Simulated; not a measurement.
# W4Mg2, a composed functional: a self-consistent calculation at fixed positions

Program: an electronic-structure code (development build), plane waves with its own PAW datasets. The cell is a known structure type with other elements put in, at an estimated volume. It was generated, and needn't be a real material.

## Input

Lengths are in Å, energies in eV and positions fractional. Keys for the starting density, mixing and convergence are left out.

```yaml
crystal:
  lattice:
    - [5.323282, 0.0, 0.0]
    - [0.0, 5.323282, 0.0]
    - [0.0, 0.0, 3.559815]
  atoms:
    - { symbol: W, position: [0.306, 0.306, 0.0] }
    - { symbol: W, position: [0.194, 0.806, 0.5] }
    - { symbol: W, position: [0.694, 0.694, 0.0] }
    - { symbol: W, position: [0.806, 0.194, 0.5] }
    - { symbol: Mg, position: [0.0, 0.0, 0.0] }
    - { symbol: Mg, position: [0.5, 0.5, 0.5] }
kpoints:
  mp_grid: { grid: [4, 4, 5], shift: [0.5, 0.5, 0.5] }
magnetization:
  spin_polarized: false
scf:
  occupations: { method: methfessel_paxton, width: 0.0572 }
  lower_state_search: "off"
hamiltonian:
  pseudopotentials: { kind: paw }
  xc:
    exchange: { pbe: { weight: 1.0, kappa: 1.126, mu: 0.1287 } }
    correlation: pbesol
basis:
  ecutwfc: 420
```

## Result

- Free energy: -44877.5327 eV per cell, -7479.5888 eV per atom (its zero depends on the PAW datasets)
- Energy extrapolated to zero smearing: -44877.5324 eV per cell
- Valence electrons: 76
- k-points at the start of the run: 9
- Spin: not polarised

Electrons near each atom are the smooth valence density's integral over a sphere (radii in Å: W 1.40, Mg 1.40). The spheres may overlap, only waves up to 11 Å⁻¹ are summed, and the values aren't ionic charges.

| Atom | Electrons |
|---|---|
| W 1 | 12.36 |
| W 2 | 12.36 |
| W 3 | 12.36 |
| W 4 | 12.36 |
| Mg 5 | 11.02 |
| Mg 6 | 11.02 |

Long-wave Fourier components of the smooth valence density, as its integral over the cell times exp(-iG·r), in electrons:

| h k l | d, Å | Re | Im |
|---|---|---|---|
| 1 1 0 | 3.764 | 20.2 | 0.00 |
| 1 -1 0 | 3.764 | 20.2 | 0.00 |
| 0 1 1 | 2.959 | 4.26 | 0.00 |
| 0 1 -1 | 2.959 | 4.26 | 0.00 |
| 1 0 1 | 2.959 | 4.26 | 0.00 |
| 1 0 -1 | 2.959 | 4.26 | 0.00 |
| 0 2 0 | 2.662 | -5.49 | 0.00 |
| 2 0 0 | 2.662 | -5.49 | 0.00 |
| 1 1 1 | 2.586 | -21.1 | 0.00 |
| 1 1 -1 | 2.586 | -21.1 | 0.00 |
| 1 -1 1 | 2.586 | 21.1 | 0.00 |
| 1 -1 -1 | 2.586 | 21.1 | 0.00 |
| 1 2 0 | 2.381 | 12.8 | 0.00 |
| 1 -2 0 | 2.381 | -12.8 | 0.00 |

This state isn't known to be the ground state.
